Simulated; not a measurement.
# O4Na4Cu4, PBEsol: a self-consistent calculation at fixed positions

Program: an electronic-structure code (development build), plane waves with its own PAW datasets. The cell matches entry 1527531 of the Crystallography Open Database, at 0.975 times its volume per atom.

## Input

Lengths are in Å, energies in eV and positions fractional. Keys for the starting density, mixing and convergence are left out.

```yaml
crystal:
  lattice:
    - [0.0, 0.0, 4.630271]
    - [4.39727, -4.39727, 2.315136]
    - [4.39727, 4.39727, -2.315136]
  atoms:
    - { symbol: O, position: [0.75, 0.18, 0.18] }
    - { symbol: O, position: [0.07, 0.18, 0.82] }
    - { symbol: O, position: [0.75, 0.82, 0.82] }
    - { symbol: O, position: [0.43, 0.82, 0.18] }
    - { symbol: Na, position: [0.25, 0.18, 0.18] }
    - { symbol: Na, position: [0.57, 0.18, 0.82] }
    - { symbol: Na, position: [0.25, 0.82, 0.82] }
    - { symbol: Na, position: [0.93, 0.82, 0.18] }
    - { symbol: Cu, position: [0.897, 0.203, 0.497] }
    - { symbol: Cu, position: [0.9, 0.497, 0.797] }
    - { symbol: Cu, position: [0.603, 0.797, 0.503] }
    - { symbol: Cu, position: [0.6, 0.503, 0.203] }
kpoints:
  mp_grid: { grid: [5, 3, 3], shift: [0.5, 0.5, 0.5] }
magnetization:
  spin_polarized: false
scf:
  occupations: { method: fermi_dirac }
  lower_state_search: "off"
hamiltonian:
  pseudopotentials: { kind: paw }
  xc: pbesol
basis:
  ecutwfc: 420
```

## Result

- Free energy: -34501.5671 eV per cell, -2875.1306 eV per atom (its zero depends on the PAW datasets)
- Energy extrapolated to zero smearing: -34501.5667 eV per cell
- Valence electrons: 136
- k-points at the start of the run: 23
- Spin: not polarised

Electrons near each atom are the smooth valence density's integral over a sphere (radii in Å: O 0.95, Na 1.40, Cu 1.40). The spheres may overlap, only waves up to 11 Å⁻¹ are summed, and the values aren't ionic charges.

| Atom | Electrons |
|---|---|
| O 1 | 5.58 |
| O 2 | 5.58 |
| O 3 | 5.58 |
| O 4 | 5.58 |
| Na 5 | 8.57 |
| Na 6 | 8.57 |
| Na 7 | 8.57 |
| Na 8 | 8.57 |
| Cu 9 | 18.58 |
| Cu 10 | 18.58 |
| Cu 11 | 18.58 |
| Cu 12 | 18.58 |

Long-wave Fourier components of the smooth valence density, as the integral over the cell of the density times exp(-iG·r), in electrons:

| h k l | d, Å | Re | Im |
|---|---|---|---|
| 0 0 1 | 6.219 | -1.29 | 0.00 |
| 0 1 0 | 6.219 | -1.29 | 0.00 |
| 0 1 1 | 4.397 | -9.77 | 0.00 |
| 0 1 -1 | 4.397 | -9.77 | 0.00 |
| 1 0 0 | 4.097 | 0.00 | 36.3 |
| 1 0 -1 | 4.097 | 0.00 | -36.3 |
| 1 1 0 | 4.097 | 0.00 | -36.3 |
| 1 1 -1 | 4.097 | 0.00 | 36.3 |
| 0 0 2 | 3.109 | -23.9 | 0.00 |
| 0 2 0 | 3.109 | -23.9 | 0.00 |
| 1 0 1 | 2.998 | 0.00 | 4.77 |
| 1 0 -2 | 2.998 | 0.00 | -5.91 |
| 1 -1 0 | 2.998 | 0.00 | 5.91 |
| 1 1 1 | 2.998 | 0.00 | -5.91 |

This state isn't known to be the ground state.
